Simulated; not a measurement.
# SeI4, a composed functional: a self-consistent calculation at fixed positions

Program: an electronic-structure code (development build), plane waves with its own PAW datasets. The system is an isolated atom, molecule or cluster in a periodic box.

## Input

Lengths are in Å, energies in eV and positions fractional. Keys for the starting density, mixing and convergence are left out.

```yaml
crystal:
  lattice:
    - [12.118968, 0.0, 0.0]
    - [0.0, 12.118968, 0.0]
    - [0.0, 0.0, 12.118968]
  atoms:
    - { symbol: Se, position: [0.5, 0.5, 0.5] }
    - { symbol: I, position: [0.626305739, 0.626305739, 0.626305739] }
    - { symbol: I, position: [0.626305739, 0.373694261, 0.373694261] }
    - { symbol: I, position: [0.373694261, 0.626305739, 0.373694261] }
    - { symbol: I, position: [0.373694261, 0.373694261, 0.626305739] }
kpoints:
  mp_grid: { grid: [1, 1, 1], shift: [0, 0, 0] }
magnetization:
  spin_polarized: false
scf:
  occupations: { method: fermi_dirac, width: 0.0105 }
hamiltonian:
  pseudopotentials: { kind: paw }
  xc: { exchange: pbesol, correlation: pbesol, exx: { coeff: 0.425 } }
basis:
  ecutwfc: 420
```

## Result

- Free energy: -35355.7142 eV per cell, -7071.1428 eV per atom (its zero depends on the PAW datasets)
- Valence electrons: 84
- k-points at the start of the run: 1
- Spin: not polarised

Electrons near each atom are the smooth valence density's integral over a sphere (radii in Å: Se 1.40, I 1.40). The spheres may overlap, only waves up to 11 Å⁻¹ are summed, and the values aren't ionic charges.

| Atom | Electrons |
|---|---|
| Se 1 | 14.70 |
| I 2 | 15.03 |
| I 3 | 15.03 |
| I 4 | 15.03 |
| I 5 | 15.03 |

Long-wave Fourier components of the smooth valence density, as its integral over the cell times exp(-iG·r), in electrons:

| h k l | d, Å | Re | Im |
|---|---|---|---|
| 0 0 1 | 12.119 | -61.4 | 0.00 |
| 0 1 0 | 12.119 | -61.4 | 0.00 |
| 1 0 0 | 12.119 | -61.4 | 0.00 |
| 0 1 1 | 8.569 | 46.0 | 0.00 |
| 0 1 -1 | 8.569 | 46.0 | 0.00 |
| 1 0 1 | 8.569 | 46.0 | 0.00 |
| 1 0 -1 | 8.569 | 46.0 | 0.00 |
| 1 1 0 | 8.569 | 46.0 | 0.00 |
| 1 -1 0 | 8.569 | 46.0 | 0.00 |
| 1 1 1 | 6.997 | -35.4 | -21.9 |
| 1 1 -1 | 6.997 | -35.4 | 21.9 |
| 1 -1 1 | 6.997 | -35.4 | 21.9 |
| 1 -1 -1 | 6.997 | -35.4 | -21.9 |
| 0 0 2 | 6.059 | 13.3 | 0.00 |

This state isn't known to be the ground state.
